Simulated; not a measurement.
# Zr2Cl2, PBE: a self-consistent calculation at fixed positions

Program: an electronic-structure code (development build), plane waves with its own PAW datasets. The cell is a known structure type with other elements put in, at an estimated volume. It was generated, and needn't be a real material.

## Input

Lengths are in Å, energies in eV and positions fractional. Keys for the starting density, mixing and convergence are left out.

```yaml
crystal:
  lattice:
    - [3.415423, 0.0, 0.0]
    - [-1.707712, 2.957849, 0.0]
    - [-1.707712, 0.98595, 9.12281]
  atoms:
    - { symbol: Zr, position: [0.2092, 0.7908, 0.6276] }
    - { symbol: Zr, position: [0.7908, 0.2092, 0.3724] }
    - { symbol: Cl, position: [0.3917, 0.6083, 0.1751] }
    - { symbol: Cl, position: [0.6083, 0.3917, 0.8249] }
kpoints:
  mp_grid: { grid: [6, 6, 2], shift: [0.0, 0.0, 0.5] }
magnetization:
  spin_polarized: false
scf:
  occupations: { method: fermi_dirac, width: 0.1149 }
  lower_state_search: "off"
hamiltonian:
  pseudopotentials: { kind: paw }
  xc: pbe
basis:
  ecutwfc: 420
```

## Result

- Free energy: -10531.8463 eV per cell, -2632.9616 eV per atom (its zero depends on the PAW datasets)
- Energy extrapolated to zero smearing: -10531.8311 eV per cell
- Valence electrons: 38
- k-points at the start of the run: 21
- Spin: not polarised

Electrons near each atom are the smooth valence density's integral over a sphere (radii in Å: Zr 1.40, Cl 1.28). The spheres may overlap, only waves up to 11 Å⁻¹ are summed, and the values aren't ionic charges.

| Atom | Electrons |
|---|---|
| Zr 1 | 9.98 |
| Zr 2 | 9.98 |
| Cl 3 | 6.26 |
| Cl 4 | 6.26 |

Long-wave Fourier components of the smooth valence density, as its integral over the cell times exp(-iG·r), in electrons:

| h k l | d, Å | Re | Im |
|---|---|---|---|
| 0 0 1 | 9.123 | -9.39 | 0.00 |
| 0 0 2 | 4.561 | -6.34 | 0.00 |
| 0 0 3 | 3.041 | 1.71 | 0.00 |
| 1 -1 -1 | 2.941 | -2.30 | 0.00 |
| 0 1 0 | 2.941 | -2.30 | 0.00 |
| 1 0 0 | 2.941 | -2.30 | 0.00 |
| 0 1 1 | 2.891 | -8.37 | 0.00 |
| 1 -1 0 | 2.891 | -8.37 | 0.00 |
| 1 0 -1 | 2.891 | -8.37 | 0.00 |
| 1 -1 -2 | 2.715 | -0.17 | 0.00 |
| 0 1 -1 | 2.715 | -0.17 | 0.00 |
| 1 0 1 | 2.715 | -0.17 | 0.00 |
| 0 1 2 | 2.602 | 14.7 | 0.00 |
| 1 -1 1 | 2.602 | 14.7 | 0.00 |

This state isn't known to be the ground state.
